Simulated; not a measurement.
# NaO2Rh, a composed functional: a self-consistent calculation at fixed positions

Program: an electronic-structure code (development build), plane waves with its own PAW datasets. The cell is strained, with displaced atoms. It was generated, and needn't be a real material.

## Input

Lengths are in Å, energies in eV and positions fractional. Keys for the starting density, mixing and convergence are left out.

```yaml
crystal:
  lattice:
    - [3.284785, -0.117378, 0.026061]
    - [-1.744045, 2.8195, -0.056097]
    - [0.111321, -1.923644, 5.139237]
  atoms:
    - { symbol: Na, position: [0.037569, 0.035767, 0.005007] }
    - { symbol: O, position: [0.200606, 0.438217, 0.704407] }
    - { symbol: O, position: [0.788314, 0.508031, 0.291671] }
    - { symbol: Rh, position: [0.548635, 0.01276, 0.503263] }
kpoints:
  mp_grid: { grid: [7, 7, 4], shift: [0.0, 0.5, 0.0] }
magnetization:
  spin_polarized: false
scf:
  occupations: { method: fermi_dirac, width: 0.0162 }
  lower_state_search: "off"
hamiltonian:
  pseudopotentials: { kind: paw }
  xc:
    exchange: { pbe: { weight: 1.0, kappa: 0.631, mu: 0.1756 } }
    correlation: lda
basis:
  ecutwfc: 420
```

## Result

- Free energy: -9051.4863 eV per cell, -2262.8716 eV per atom (its zero depends on the PAW datasets)
- Energy extrapolated to zero smearing: -9051.4863 eV per cell
- Valence electrons: 38
- k-points at the start of the run: 99
- Spin: not polarised

Electrons near each atom are the smooth valence density's integral over a sphere (radii in Å: Na 1.40, O 0.95, Rh 1.40). The spheres may overlap, only waves up to 11 Å⁻¹ are summed, and the values aren't ionic charges.

| Atom | Electrons |
|---|---|
| Na 1 | 8.48 |
| O 2 | 5.67 |
| O 3 | 5.62 |
| Rh 4 | 16.39 |

Long-wave Fourier components of the smooth valence density, as the integral over the cell of the density times exp(-iG·r), in electrons:

| h k l | d, Å | Re | Im |
|---|---|---|---|
| 0 0 1 | 5.108 | -9.25 | -0.01 |
| 1 -1 0 | 2.844 | -3.92 | 2.26 |
| 1 -1 1 | 2.748 | 8.07 | -1.71 |
| 0 1 -1 | 2.726 | -3.05 | -0.60 |
| 1 0 0 | 2.688 | -0.81 | 1.47 |
| 1 0 -1 | 2.576 | 7.01 | -4.07 |
| 0 1 0 | 2.567 | 7.59 | -3.45 |
| 0 0 2 | 2.554 | 8.50 | -0.93 |
| 1 -1 -1 | 2.285 | 20.6 | -2.53 |
| 0 1 -2 | 2.270 | 20.3 | -0.29 |
| 1 0 1 | 2.221 | 18.8 | -3.72 |
| 1 -1 2 | 2.142 | 2.02 | 1.15 |
| 1 0 -2 | 2.042 | 0.24 | 0.91 |
| 0 1 1 | 2.018 | 1.19 | -0.17 |

This state isn't known to be the ground state.
